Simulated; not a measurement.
# Cr2V2O12, PBE: a self-consistent calculation at fixed positions

Program: an electronic-structure code (development build), plane waves with its own PAW datasets. The cell is a known structure type with other elements put in, at an estimated volume. It was generated, and needn't be a real material.

## Input

Lengths are in Å, energies in eV and positions fractional. Keys for the starting density, mixing and convergence are left out.

```yaml
crystal:
  lattice:
    - [0.0, 8.23424824, 0.0]
    - [4.75405298, 0.0, 0.0]
    - [0.0, -2.74474908, 4.14068353]
  atoms:
    - { symbol: Cr, position: [0.0, 0.0, 0.0] }
    - { symbol: Cr, position: [0.5, 0.5, 0.0] }
    - { symbol: V, position: [0.0, 0.5, 0.5] }
    - { symbol: V, position: [0.5, 0.0, 0.5] }
    - { symbol: O, position: [0.115, 0.306, 0.249] }
    - { symbol: O, position: [0.615, 0.806, 0.249] }
    - { symbol: O, position: [0.22, 0.799, 0.249] }
    - { symbol: O, position: [0.72, 0.299, 0.249] }
    - { symbol: O, position: [0.414, 0.395, 0.249] }
    - { symbol: O, position: [0.914, 0.895, 0.249] }
    - { symbol: O, position: [0.385, 0.194, 0.751] }
    - { symbol: O, position: [0.885, 0.694, 0.751] }
    - { symbol: O, position: [0.28, 0.701, 0.751] }
    - { symbol: O, position: [0.78, 0.201, 0.751] }
    - { symbol: O, position: [0.086, 0.105, 0.751] }
    - { symbol: O, position: [0.586, 0.605, 0.751] }
kpoints:
  mp_grid: { grid: [3, 4, 4], shift: [0.5, 0.0, 0.0] }
magnetization:
  spin_polarized: false
scf:
  occupations: { method: fermi_dirac }
hamiltonian:
  pseudopotentials: { kind: paw }
  xc: pbe
basis:
  ecutwfc: 420
```

## Result

- Free energy: -19373.3690 eV per cell, -1210.8356 eV per atom (its zero depends on the PAW datasets)
- Energy extrapolated to zero smearing: -19373.1908 eV per cell
- Valence electrons: 126
- k-points at the start of the run: 26
- Spin: not polarised

Electrons near each atom are the smooth valence density's integral over a sphere (radii in Å: Cr 1.40, V 1.40, O 0.95). The spheres may overlap, only waves up to 11 Å⁻¹ are summed, and the values aren't ionic charges.

| Atom | Electrons |
|---|---|
| Cr 1 | 15.96 |
| Cr 2 | 15.96 |
| V 3 | 11.85 |
| V 4 | 11.85 |
| O 5 | 5.51 |
| O 6 | 5.51 |
| O 7 | 5.51 |
| O 8 | 5.51 |
| O 9 | 5.51 |
| O 10 | 5.51 |
| O 11 | 5.51 |
| O 12 | 5.51 |
| O 13 | 5.51 |
| O 14 | 5.51 |
| O 15 | 5.51 |
| O 16 | 5.51 |

Long-wave Fourier components of the smooth valence density, as its integral over the cell times exp(-iG·r), in electrons:

| h k l | d, Å | Re | Im |
|---|---|---|---|
| 0 0 1 | 4.141 | 2.58 | 0.00 |
| 1 1 0 | 3.908 | 11.8 | 0.00 |
| 1 -1 0 | 3.908 | 11.8 | 0.00 |
| 2 0 -1 | 3.908 | 11.8 | 0.00 |
| 1 1 -1 | 3.432 | 31.1 | 0.00 |
| 1 -1 -1 | 3.432 | 31.1 | 0.00 |
| 2 0 0 | 3.432 | 31.1 | 0.00 |
| 1 1 1 | 2.479 | 35.1 | 0.00 |
| 1 -1 1 | 2.479 | 35.1 | 0.00 |
| 2 0 -2 | 2.479 | 35.1 | 0.00 |
| 0 2 0 | 2.377 | 9.59 | 0.00 |
| 3 1 -1 | 2.377 | 9.59 | 0.00 |
| 3 -1 -1 | 2.377 | 9.59 | 0.00 |
| 1 1 -2 | 2.127 | -4.50 | 0.00 |

This state isn't known to be the ground state.
